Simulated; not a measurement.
# SrN2C, PBE: a self-consistent calculation at fixed positions

Program: an electronic-structure code (development build), plane waves with its own PAW datasets. The cell is a slab in vacuum. It was generated, and needn't be a real material.

## Input

Lengths are in Å, energies in eV and positions fractional. Keys for the starting density, mixing and convergence are left out.

```yaml
crystal:
  lattice:
    - [5.548941, 0.0, 0.0]
    - [1.434647, -3.710785, 0.0]
    - [0.0, 0.0, 14.319938]
  atoms:
    - { symbol: Sr, position: [0.375636, 0.165557, 0.193333] }
    - { symbol: "N", position: [0.19439, 0.739158, 0.08972] }
    - { symbol: "N", position: [0.738205, 0.949774, 0.068231] }
    - { symbol: C, position: [0.954109, 0.857422, 0.077902] }
kpoints:
  mp_grid: { grid: [4, 5, 1], shift: [0.5, 0.0, 0.0] }
magnetization:
  spin_polarized: false
scf:
  occupations: { method: fermi_dirac }
  lower_state_search: "off"
hamiltonian:
  pseudopotentials: { kind: paw }
  xc: pbe
basis:
  ecutwfc: 420
```

## Result

- Free energy: -4562.5495 eV per cell, -1140.6374 eV per atom (its zero depends on the PAW datasets)
- Energy extrapolated to zero smearing: -4562.5073 eV per cell
- Valence electrons: 24
- k-points at the start of the run: 10
- Spin: not polarised

Electrons near each atom are the smooth valence density's integral over a sphere (radii in Å: Sr 1.40, N 1.02, C 1.06). The spheres may overlap, only waves up to 11 Å⁻¹ are summed, and the values aren't ionic charges.

| Atom | Electrons |
|---|---|
| Sr 1 | 8.00 |
| N 2 | 5.18 |
| N 3 | 5.44 |
| C 4 | 5.54 |

Long-wave Fourier components of the smooth valence density, as the integral over the cell of the density times exp(-iG·r), in electrons:

| h k l | d, Å | Re | Im |
|---|---|---|---|
| 0 0 1 | 14.320 | 15.6 | -15.2 |
| 0 0 2 | 7.160 | 1.14 | -16.4 |
| 1 0 0 | 5.176 | -0.98 | -3.96 |
| 1 0 1 | 4.867 | -2.91 | 2.09 |
| 1 0 -1 | 4.867 | 6.34 | -3.04 |
| 0 0 3 | 4.773 | -5.09 | -8.51 |
| 1 0 2 | 4.194 | 2.48 | 4.59 |
| 1 0 -2 | 4.194 | 7.89 | 5.27 |
| 1 1 0 | 3.716 | -2.37 | 9.23 |
| 0 1 0 | 3.711 | 8.06 | 2.41 |
| 1 1 1 | 3.597 | 5.51 | 10.5 |
| 1 1 -1 | 3.597 | -4.22 | 3.97 |
| 0 1 1 | 3.592 | 4.67 | -0.33 |
| 0 1 -1 | 3.592 | 6.42 | 9.33 |

This state isn't known to be the ground state.
